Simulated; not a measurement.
# TbGe2Co2, PBE: a self-consistent calculation at fixed positions

Program: an electronic-structure code (development build), plane waves with its own PAW datasets. The cell matches entry 1006161 of the Crystallography Open Database, at 0.993 times its volume per atom.

## Input

Lengths are in Å, energies in eV and positions fractional. Keys for the starting density, mixing and convergence are left out.

```yaml
crystal:
  lattice:
    - [-1.98502925, 1.98502925, 5.04014841]
    - [1.98502925, -1.98502925, 5.04014841]
    - [1.98502925, 1.98502925, -5.04014841]
  atoms:
    - { symbol: Tb, position: [0.0, 0.0, 0.0] }
    - { symbol: Ge, position: [0.3725, 0.3725, 0.0] }
    - { symbol: Ge, position: [0.6275, 0.6275, 0.0] }
    - { symbol: Co, position: [0.75, 0.25, 0.5] }
    - { symbol: Co, position: [0.25, 0.75, 0.5] }
kpoints:
  mp_grid: { grid: [5, 5, 6], shift: [0.5, 0.5, 0.0] }
magnetization:
  spin_polarized: true
scf:
  occupations: { method: fermi_dirac }
hamiltonian:
  pseudopotentials: { kind: paw }
  xc: pbe
basis:
  ecutwfc: 420
```

## Result

- Free energy: -28789.0570 eV per cell, -5757.8114 eV per atom (its zero depends on the PAW datasets)
- Energy extrapolated to zero smearing: -28788.9246 eV per cell
- Valence electrons: 81
- k-points at the start of the run: 48
- Spin: collinear
- Total spin moment of the cell: about 6.1 μB

Electrons near each atom are the smooth valence density's integral over a sphere (radii in Å: Tb 1.40, Ge 1.40, Co 1.39). The spheres may overlap, only waves up to 11 Å⁻¹ are summed, and the values aren't ionic charges. The spin moments are the program's own, from other spheres that don't overlap.

| Atom | Electrons | Spin moment, μB |
|---|---|---|
| Tb 1 | 16.82 | 5.86 |
| Ge 2 | 13.38 | -0.01 |
| Ge 3 | 13.38 | -0.01 |
| Co 4 | 16.87 | 0.11 |
| Co 5 | 16.87 | 0.11 |

Long-wave Fourier components of the smooth valence density, as its integral over the cell times exp(-iG·r), in electrons:

| h k l | d, Å | Re | Im |
|---|---|---|---|
| 1 1 -1 | 5.040 | -15.7 | 0.00 |
| 1 0 -1 | 3.694 | -1.70 | 0.00 |
| 0 1 0 | 3.694 | -1.70 | 0.00 |
| 0 1 -1 | 3.694 | -1.70 | 0.00 |
| 1 0 0 | 3.694 | -1.70 | 0.00 |
| 0 0 1 | 2.807 | 5.10 | 0.00 |
| 1 -1 0 | 2.807 | 5.10 | 0.00 |
| 2 1 -2 | 2.565 | 23.0 | 0.00 |
| 1 2 -2 | 2.565 | 23.0 | 0.00 |
| 1 2 -1 | 2.565 | 23.0 | 0.00 |
| 2 1 -1 | 2.565 | 23.0 | 0.00 |
| 2 2 -2 | 2.520 | 15.2 | 0.00 |
| 0 2 -1 | 2.453 | 31.4 | 0.00 |
| 1 1 -2 | 2.453 | 31.4 | 0.00 |

This state isn't known to be the ground state. An open f shell has many self-consistent states, and a run often ends in a higher one.
